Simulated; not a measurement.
# LiCs2F6Ga, PBEsol: a self-consistent calculation at fixed positions

Program: an electronic-structure code (development build), plane waves with its own PAW datasets. The cell is a slab in vacuum. It was generated, and needn't be a real material.

## Input

Lengths are in Å, energies in eV and positions fractional. Keys for the starting density, mixing and convergence are left out.

```yaml
crystal:
  lattice:
    - [10.700712, 0.0, 0.0]
    - [0.014932, 5.037788, 0.0]
    - [0.0, 0.0, 14.684367]
  atoms:
    - { symbol: Li, position: [0.086332, 0.522674, 0.055868] }
    - { symbol: Cs, position: [0.428042, 0.267224, 0.036665] }
    - { symbol: Cs, position: [0.763027, 0.744529, 0.051583] }
    - { symbol: F, position: [0.242694, 0.782464, 0.024996] }
    - { symbol: F, position: [0.520462, 0.742084, 0.171552] }
    - { symbol: F, position: [0.054877, 0.787564, 0.130605] }
    - { symbol: F, position: [0.175986, 0.266889, 0.138031] }
    - { symbol: F, position: [0.95753, 0.199777, 0.05257] }
    - { symbol: F, position: [0.666805, 0.205405, 0.174488] }
    - { symbol: Ga, position: [0.111987, 0.987193, 0.049953] }
kpoints:
  mp_grid: { grid: [2, 4, 1], shift: [0.0, 0.0, 0.0] }
magnetization:
  spin_polarized: false
scf:
  occupations: { method: gaussian, width: 0.0234 }
  lower_state_search: "off"
hamiltonian:
  pseudopotentials: { kind: paw }
  xc: pbesol
basis:
  ecutwfc: 420
```

## Result

- Free energy: -19922.8116 eV per cell, -1992.2812 eV per atom (its zero depends on the PAW datasets)
- Energy extrapolated to zero smearing: -19922.8076 eV per cell
- Valence electrons: 76
- k-points at the start of the run: 6
- Spin: not polarised

Electrons near each atom are the smooth valence density's integral over a sphere (radii in Å: Li 1.40, Cs 1.40, F 0.96, Ga 1.40). The spheres may overlap, only waves up to 11 Å⁻¹ are summed, and the values aren't ionic charges.

| Atom | Electrons |
|---|---|
| Li 1 | 3.58 |
| Cs 2 | 6.66 |
| Cs 3 | 6.66 |
| F 4 | 6.71 |
| F 5 | 6.51 |
| F 6 | 6.81 |
| F 7 | 6.64 |
| F 8 | 6.65 |
| F 9 | 6.51 |
| Ga 10 | 13.48 |

Long-wave Fourier components of the smooth valence density, as its integral over the cell times exp(-iG·r), in electrons:

| h k l | d, Å | Re | Im |
|---|---|---|---|
| 0 0 1 | 14.684 | 59.9 | -36.2 |
| 1 0 0 | 10.701 | 11.3 | -11.6 |
| 1 0 1 | 8.648 | 11.1 | -14.5 |
| 1 0 -1 | 8.648 | 14.9 | -10.0 |
| 0 0 2 | 7.342 | 25.8 | -47.4 |
| 1 0 2 | 6.054 | 7.94 | -21.1 |
| 1 0 -2 | 6.054 | 20.1 | -3.00 |
| 2 0 0 | 5.350 | 4.00 | -21.4 |
| 0 1 0 | 5.038 | 13.5 | 1.39 |
| 2 0 1 | 5.027 | -13.3 | -17.9 |
| 2 0 -1 | 5.027 | 17.4 | -9.64 |
| 0 0 3 | 4.895 | 0.91 | -33.2 |
| 0 1 1 | 4.765 | 11.5 | -3.38 |
| 0 1 -1 | 4.765 | 12.1 | 6.77 |

This state isn't known to be the ground state.
